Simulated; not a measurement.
# Sn4Sr2Cu2, a composed functional: a self-consistent calculation at fixed positions

Program: an electronic-structure code (development build), plane waves with its own PAW datasets. The cell matches entry 7221228 of the Crystallography Open Database, at 1.011 times its volume per atom.

## Input

Lengths are in Å, energies in eV and positions fractional. Keys for the starting density, mixing and convergence are left out.

```yaml
crystal:
  lattice:
    - [4.587111, 0.0, 0.0]
    - [2.293555, -9.811599, 0.0]
    - [0.0, 0.0, -4.536923]
  atoms:
    - { symbol: Sn, position: [0.042, 0.916, 0.75] }
    - { symbol: Sn, position: [0.958, 0.084, 0.25] }
    - { symbol: Sr, position: [0.391, 0.218, 0.75] }
    - { symbol: Sr, position: [0.609, 0.782, 0.25] }
    - { symbol: Sn, position: [0.751, 0.498, 0.75] }
    - { symbol: Sn, position: [0.249, 0.502, 0.25] }
    - { symbol: Cu, position: [0.174, 0.652, 0.75] }
    - { symbol: Cu, position: [0.826, 0.348, 0.25] }
kpoints:
  mp_grid: { grid: [4, 2, 4], shift: [0.5, 0.0, 0.5] }
magnetization:
  spin_polarized: false
scf:
  occupations: { method: fermi_dirac }
  lower_state_search: "off"
hamiltonian:
  pseudopotentials: { kind: paw }
  xc: { exchange: { b88: 0.39, rpbe: 0.61 }, correlation: pbe }
basis:
  ecutwfc: 420
```

## Result

- Free energy: -44522.7534 eV per cell, -5565.3442 eV per atom (its zero depends on the PAW datasets)
- Energy extrapolated to zero smearing: -44522.7085 eV per cell
- Valence electrons: 114
- k-points at the start of the run: 8
- Spin: not polarised

Electrons near each atom are the smooth valence density's integral over a sphere (radii in Å: Sn 1.40, Sr 1.40, Cu 1.40). The spheres may overlap, only waves up to 11 Å⁻¹ are summed, and the values aren't ionic charges.

| Atom | Electrons |
|---|---|
| Sn 1 | 12.37 |
| Sn 2 | 12.37 |
| Sr 3 | 8.02 |
| Sr 4 | 8.02 |
| Sn 5 | 12.33 |
| Sn 6 | 12.33 |
| Cu 7 | 18.55 |
| Cu 8 | 18.55 |

Long-wave Fourier components of the smooth valence density, as its integral over the cell times exp(-iG·r), in electrons:

| h k l | d, Å | Re | Im |
|---|---|---|---|
| 0 1 0 | 9.812 | -21.3 | 0.00 |
| 0 2 0 | 4.906 | 8.85 | 0.00 |
| 1 0 0 | 4.467 | 25.7 | 0.00 |
| 1 1 0 | 4.467 | 25.8 | 0.00 |
| 0 1 1 | 4.118 | -24.6 | 0.00 |
| 0 1 -1 | 4.118 | 24.6 | 0.00 |
| 1 2 0 | 3.756 | -13.0 | 0.00 |
| 1 -1 0 | 3.756 | -13.0 | 0.00 |
| 0 2 1 | 3.331 | 16.8 | 0.00 |
| 0 2 -1 | 3.331 | -16.8 | 0.00 |
| 0 3 0 | 3.271 | 5.81 | 0.00 |
| 1 0 1 | 3.183 | 20.0 | 0.00 |
| 1 0 -1 | 3.183 | -20.0 | 0.00 |
| 1 1 1 | 3.183 | -20.0 | 0.00 |

This state isn't known to be the ground state.
